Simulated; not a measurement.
# Te8Au2Ag2, r2SCAN: a self-consistent calculation at fixed positions

Program: an electronic-structure code (development build), plane waves with its own PAW datasets. The cell matches entry 2310989 of the Crystallography Open Database, at 0.975 times its volume per atom.

## Input

Lengths are in Å, energies in eV and positions fractional. Keys for the starting density, mixing and convergence are left out.

```yaml
crystal:
  lattice:
    - [-3.052936, 0.0, 8.226416]
    - [0.0, 4.45257, 0.0]
    - [-8.885307, 0.0, 0.0]
  atoms:
    - { symbol: Te, position: [0.999, 0.031, 0.701] }
    - { symbol: Te, position: [0.501, 0.031, 0.799] }
    - { symbol: Te, position: [0.001, 0.969, 0.299] }
    - { symbol: Te, position: [0.499, 0.969, 0.201] }
    - { symbol: Au, position: [0.0, 0.0, 0.0] }
    - { symbol: Au, position: [0.5, 0.0, 0.5] }
    - { symbol: Ag, position: [0.25, 0.433, 0.25] }
    - { symbol: Ag, position: [0.75, 0.567, 0.75] }
    - { symbol: Te, position: [0.235, 0.425, 0.958] }
    - { symbol: Te, position: [0.265, 0.425, 0.542] }
    - { symbol: Te, position: [0.765, 0.575, 0.042] }
    - { symbol: Te, position: [0.735, 0.575, 0.458] }
kpoints:
  mp_grid: { grid: [3, 4, 2], shift: [0.5, 0.0, 0.0] }
magnetization:
  spin_polarized: false
scf:
  occupations: { method: fermi_dirac }
  lower_state_search: "off"
hamiltonian:
  pseudopotentials: { kind: paw }
  xc: r2scan
basis:
  ecutwfc: 500
```

## Result

- Free energy: -97494.0062 eV per cell, -8124.5005 eV per atom (its zero depends on the PAW datasets)
- Energy extrapolated to zero smearing: -97493.9530 eV per cell
- Valence electrons: 204
- k-points at the start of the run: 12
- Spin: not polarised

Electrons near each atom are the smooth valence density's integral over a sphere (radii in Å: Te 1.40, Au 1.40, Ag 1.40). The spheres may overlap, only waves up to 11 Å⁻¹ are summed, and the values aren't ionic charges.

| Atom | Electrons |
|---|---|
| Te 1 | 14.07 |
| Te 2 | 14.07 |
| Te 3 | 14.07 |
| Te 4 | 14.07 |
| Au 5 | 17.94 |
| Au 6 | 17.94 |
| Ag 7 | 18.14 |
| Ag 8 | 18.14 |
| Te 9 | 14.08 |
| Te 10 | 14.08 |
| Te 11 | 14.08 |
| Te 12 | 14.08 |

Long-wave Fourier components of the smooth valence density, as its integral over the cell times exp(-iG·r), in electrons:

| h k l | d, Å | Re | Im |
|---|---|---|---|
| 1 0 1 | 7.248 | 1.94 | 0.00 |
| 1 0 -1 | 5.042 | 40.0 | 0.00 |
| 0 1 0 | 4.453 | 6.09 | 0.00 |
| 0 0 2 | 4.165 | 0.92 | 0.00 |
| 2 0 0 | 4.113 | -0.40 | 0.00 |
| 0 1 1 | 3.927 | 1.64 | 0.00 |
| 0 1 -1 | 3.927 | -1.64 | 0.00 |
| 1 1 0 | 3.916 | -32.3 | 0.00 |
| 1 -1 0 | 3.916 | 32.3 | 0.00 |
| 1 1 1 | 3.794 | 26.9 | 0.00 |
| 1 -1 1 | 3.794 | 26.9 | 0.00 |
| 2 0 2 | 3.624 | -12.1 | 0.00 |
| 1 1 -1 | 3.337 | -4.96 | 0.00 |
| 1 -1 -1 | 3.337 | -4.96 | 0.00 |

This state isn't known to be the ground state.
